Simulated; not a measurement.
# In8Pt2Yb2, a composed functional: a self-consistent calculation at fixed positions

Program: an electronic-structure code (development build), plane waves with its own PAW datasets. The cell is strained, with displaced atoms. It was generated, and needn't be a real material.

## Input

Lengths are in Å, energies in eV and positions fractional. Keys for the starting density, mixing and convergence are left out.

```yaml
crystal:
  lattice:
    - [4.290803, 0.018204, -0.002666]
    - [2.111512, -8.017677, 0.004434]
    - [0.004507, 0.005238, -7.383069]
  atoms:
    - { symbol: In, position: [0.464789, 0.974921, 0.975547] }
    - { symbol: In, position: [0.492524, 0.993033, 0.547748] }
    - { symbol: Pt, position: [0.773037, 0.517913, 0.730448] }
    - { symbol: Pt, position: [0.15403, 0.557536, 0.24918] }
    - { symbol: In, position: [0.36445, 0.370462, 0.980788] }
    - { symbol: In, position: [0.628564, 0.612316, 0.46891] }
    - { symbol: In, position: [0.704236, 0.62656, 0.041224] }
    - { symbol: In, position: [0.348808, 0.360328, 0.555899] }
    - { symbol: Yb, position: [0.118871, 0.72547, 0.71997] }
    - { symbol: Yb, position: [0.870168, 0.282896, 0.256334] }
    - { symbol: In, position: [0.989905, 0.157097, 0.711663] }
    - { symbol: In, position: [0.019434, 0.908288, 0.245805] }
kpoints:
  mp_grid: { grid: [4, 3, 3], shift: [0.0, 0.0, 0.5] }
magnetization:
  spin_polarized: false
scf:
  occupations: { method: fermi_dirac, width: 0.0286 }
  lower_state_search: "off"
hamiltonian:
  pseudopotentials: { kind: paw }
  xc: { exchange: { rpw86: 0.43, rpbe: 0.57 }, correlation: pbesol }
basis:
  ecutwfc: 420
```

## Result

- Free energy: -97909.5645 eV per cell, -8159.1304 eV per atom (its zero depends on the PAW datasets)
- Energy extrapolated to zero smearing: -97909.5557 eV per cell
- Valence electrons: 188
- k-points at the start of the run: 19
- Spin: not polarised

Electrons near each atom are the smooth valence density's integral over a sphere (radii in Å: In 1.40, Pt 1.40, Yb 1.40). The spheres may overlap, only waves up to 11 Å⁻¹ are summed, and the values aren't ionic charges.

| Atom | Electrons |
|---|---|
| In 1 | 11.53 |
| In 2 | 11.64 |
| Pt 3 | 17.72 |
| Pt 4 | 17.32 |
| In 5 | 11.68 |
| In 6 | 12.33 |
| In 7 | 11.92 |
| In 8 | 11.77 |
| Yb 9 | 22.31 |
| Yb 10 | 22.18 |
| In 11 | 11.65 |
| In 12 | 11.53 |

Long-wave Fourier components of the smooth valence density, as its integral over the cell times exp(-iG·r), in electrons:

| h k l | d, Å | Re | Im |
|---|---|---|---|
| 0 1 0 | 8.027 | -33.3 | 5.38 |
| 0 0 1 | 7.383 | -8.62 | 4.56 |
| 0 1 -1 | 5.438 | 17.3 | -1.34 |
| 0 1 1 | 5.430 | -14.3 | 2.96 |
| 1 0 0 | 4.154 | 16.0 | 1.24 |
| 1 1 0 | 4.136 | 3.43 | -6.67 |
| 0 2 0 | 4.013 | 5.27 | -6.55 |
| 0 0 2 | 3.692 | -30.3 | -20.2 |
| 1 0 1 | 3.623 | 5.30 | -8.90 |
| 1 0 -1 | 3.618 | -10.4 | 10.1 |
| 1 1 1 | 3.610 | -7.45 | -6.48 |
| 1 1 -1 | 3.607 | -4.59 | 7.56 |
| 0 2 -1 | 3.528 | -11.6 | 7.18 |
| 0 2 1 | 3.524 | 17.0 | 4.09 |

This state isn't known to be the ground state.
